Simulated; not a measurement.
# Tl4S6Zr2, r2SCAN: a self-consistent calculation at fixed positions

Program: an electronic-structure code (development build), plane waves with its own PAW datasets. The cell is a crystal's, with a point defect. It was generated, and needn't be a real material.

## Input

Lengths are in Å, energies in eV and positions fractional. Keys for the starting density, mixing and convergence are left out.

```yaml
crystal:
  lattice:
    - [7.735989, 0.020832, -0.061249]
    - [0.009908, 3.941886, 0.145063]
    - [-1.385415, 0.389016, 10.412099]
  atoms:
    - { symbol: Tl, position: [0.064085, 0.224219, 0.65406] }
    - { symbol: Tl, position: [0.934966, 0.730826, 0.320652] }
    - { symbol: Tl, position: [0.747183, 0.265671, 0.006426] }
    - { symbol: S, position: [0.240294, 0.74179, 0.997884] }
    - { symbol: Zr, position: [0.40571, 0.24374, 0.328596] }
    - { symbol: Zr, position: [0.583017, 0.761258, 0.660283] }
    - { symbol: S, position: [0.137476, 0.292146, 0.19923] }
    - { symbol: S, position: [0.881606, 0.741872, 0.81891] }
    - { symbol: S, position: [0.460655, 0.21999, 0.782366] }
    - { symbol: S, position: [0.547743, 0.750257, 0.201153] }
    - { symbol: Tl, position: [0.700997, 0.255932, 0.51596] }
    - { symbol: S, position: [0.31201, 0.764012, 0.478174] }
kpoints:
  mp_grid: { grid: [3, 5, 2], shift: [0.5, 0.5, 0.5] }
magnetization:
  spin_polarized: false
scf:
  occupations: { method: fermi_dirac }
  lower_state_search: "off"
hamiltonian:
  pseudopotentials: { kind: paw }
  xc: r2scan
basis:
  ecutwfc: 500
```

## Result

- Free energy: -59664.3435 eV per cell, -4972.0286 eV per atom (its zero depends on the PAW datasets)
- Energy extrapolated to zero smearing: -59664.2063 eV per cell
- Valence electrons: 112
- k-points at the start of the run: 15
- Spin: not polarised

Electrons near each atom are the smooth valence density's integral over a sphere (radii in Å: Tl 1.40, S 1.32, Zr 1.40). The spheres may overlap, only waves up to 11 Å⁻¹ are summed, and the values aren't ionic charges.

| Atom | Electrons |
|---|---|
| Tl 1 | 11.17 |
| Tl 2 | 11.20 |
| Tl 3 | 11.15 |
| S 4 | 4.84 |
| Zr 5 | 10.01 |
| Zr 6 | 10.01 |
| S 7 | 5.31 |
| S 8 | 5.20 |
| S 9 | 5.26 |
| S 10 | 5.22 |
| Tl 11 | 11.53 |
| S 12 | 5.39 |

Long-wave Fourier components of the smooth valence density, as the integral over the cell of the density times exp(-iG·r), in electrons:

| h k l | d, Å | Re | Im |
|---|---|---|---|
| 0 0 1 | 10.379 | -16.2 | -1.36 |
| 1 0 0 | 7.660 | -4.76 | 11.6 |
| 1 0 -1 | 6.623 | 10.9 | 1.84 |
| 1 0 1 | 5.787 | -2.88 | 0.18 |
| 0 0 2 | 5.190 | -4.36 | -3.71 |
| 1 0 -2 | 4.607 | -5.29 | 9.81 |
| 1 0 2 | 4.041 | -1.18 | 11.1 |
| 0 1 0 | 3.934 | -0.26 | -9.75 |
| 2 0 0 | 3.830 | 2.36 | -2.90 |
| 0 1 1 | 3.773 | 1.25 | 4.85 |
| 2 0 -1 | 3.769 | -22.6 | 1.41 |
| 0 1 -1 | 3.591 | -5.09 | -2.12 |
| 1 1 0 | 3.521 | 0.20 | 0.05 |
| 1 -1 0 | 3.478 | -3.45 | -3.13 |

This state isn't known to be the ground state.
